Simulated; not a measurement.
# Cr4S8Cd2Se, a composed functional: a self-consistent calculation at fixed positions

Program: an electronic-structure code (development build), plane waves with its own PAW datasets. The cell is a crystal's, with a point defect. It was generated, and needn't be a real material.

## Input

Lengths are in Å, energies in eV and positions fractional. Keys for the starting density, mixing and convergence are left out.

```yaml
crystal:
  lattice:
    - [-0.058463, 5.336667, 5.434371]
    - [5.173494, 0.102017, 5.27389]
    - [5.209758, 5.21245, 0.065754]
  atoms:
    - { symbol: Cr, position: [0.634484, 0.604098, 0.647225] }
    - { symbol: Cr, position: [0.133869, 0.614194, 0.638497] }
    - { symbol: Cr, position: [0.625858, 0.631002, 0.111825] }
    - { symbol: Cr, position: [0.615795, 0.12258, 0.618134] }
    - { symbol: S, position: [0.389537, 0.394495, 0.385397] }
    - { symbol: S, position: [0.40783, 0.872589, 0.856623] }
    - { symbol: S, position: [0.38352, 0.392202, 0.838408] }
    - { symbol: S, position: [0.874873, 0.41809, 0.859002] }
    - { symbol: S, position: [0.829468, 0.381098, 0.401714] }
    - { symbol: S, position: [0.85197, 0.867387, 0.853348] }
    - { symbol: S, position: [0.379718, 0.826634, 0.386968] }
    - { symbol: S, position: [0.876293, 0.858021, 0.396821] }
    - { symbol: Cd, position: [0.003482, 0.007952, 0.988026] }
    - { symbol: Cd, position: [0.266792, 0.249048, 0.232706] }
    - { symbol: Se, position: [0.442545, 0.004684, 0.008189] }
kpoints:
  mp_grid: { grid: [3, 3, 3], shift: [0.0, 0.5, 0.0] }
magnetization:
  spin_polarized: false
scf:
  occupations: { method: fermi_dirac, width: 0.0704 }
  lower_state_search: "off"
hamiltonian:
  pseudopotentials: { kind: paw }
  xc:
    exchange: { pbe: { weight: 1.0, kappa: 1.15, mu: 0.1998 } }
    correlation: pbesol
basis:
  ecutwfc: 420
```

## Result

- Free energy: -42702.1392 eV per cell, -2846.8093 eV per atom (its zero depends on the PAW datasets)
- Energy extrapolated to zero smearing: -42701.8980 eV per cell
- Valence electrons: 160
- k-points at the start of the run: 14
- Spin: not polarised

Electrons near each atom are the smooth valence density's integral over a sphere (radii in Å: Cr 1.40, S 1.32, Cd 1.40, Se 1.40). The spheres may overlap, only waves up to 11 Å⁻¹ are summed, and the values aren't ionic charges.

| Atom | Electrons |
|---|---|
| Cr 1 | 13.14 |
| Cr 2 | 13.27 |
| Cr 3 | 13.54 |
| Cr 4 | 13.45 |
| S 5 | 5.35 |
| S 6 | 5.81 |
| S 7 | 5.56 |
| S 8 | 5.43 |
| S 9 | 5.27 |
| S 10 | 5.42 |
| S 11 | 5.47 |
| S 12 | 5.30 |
| Cd 13 | 18.83 |
| Cd 14 | 18.91 |
| Se 15 | 16.06 |

Long-wave Fourier components of the smooth valence density, as its integral over the cell times exp(-iG·r), in electrons:

| h k l | d, Å | Re | Im |
|---|---|---|---|
| 1 0 0 | 6.198 | -18.3 | -3.16 |
| 1 1 1 | 6.107 | -16.5 | -9.33 |
| 0 0 1 | 6.007 | 15.0 | 6.08 |
| 0 1 0 | 5.953 | 9.78 | 0.53 |
| 1 1 0 | 5.317 | -13.0 | -3.65 |
| 0 1 1 | 5.220 | 13.3 | -2.72 |
| 1 0 1 | 5.220 | -13.8 | -3.24 |
| 2 1 1 | 3.807 | 41.3 | 9.80 |
| 1 0 -1 | 3.759 | 19.6 | -8.15 |
| 1 -1 0 | 3.698 | 19.4 | -6.58 |
| 1 2 1 | 3.692 | 19.7 | -5.72 |
| 1 1 2 | 3.684 | 18.9 | 0.29 |
| 0 1 -1 | 3.648 | 42.0 | 2.71 |
| 2 1 0 | 3.251 | 39.8 | 31.2 |

This state isn't known to be the ground state.
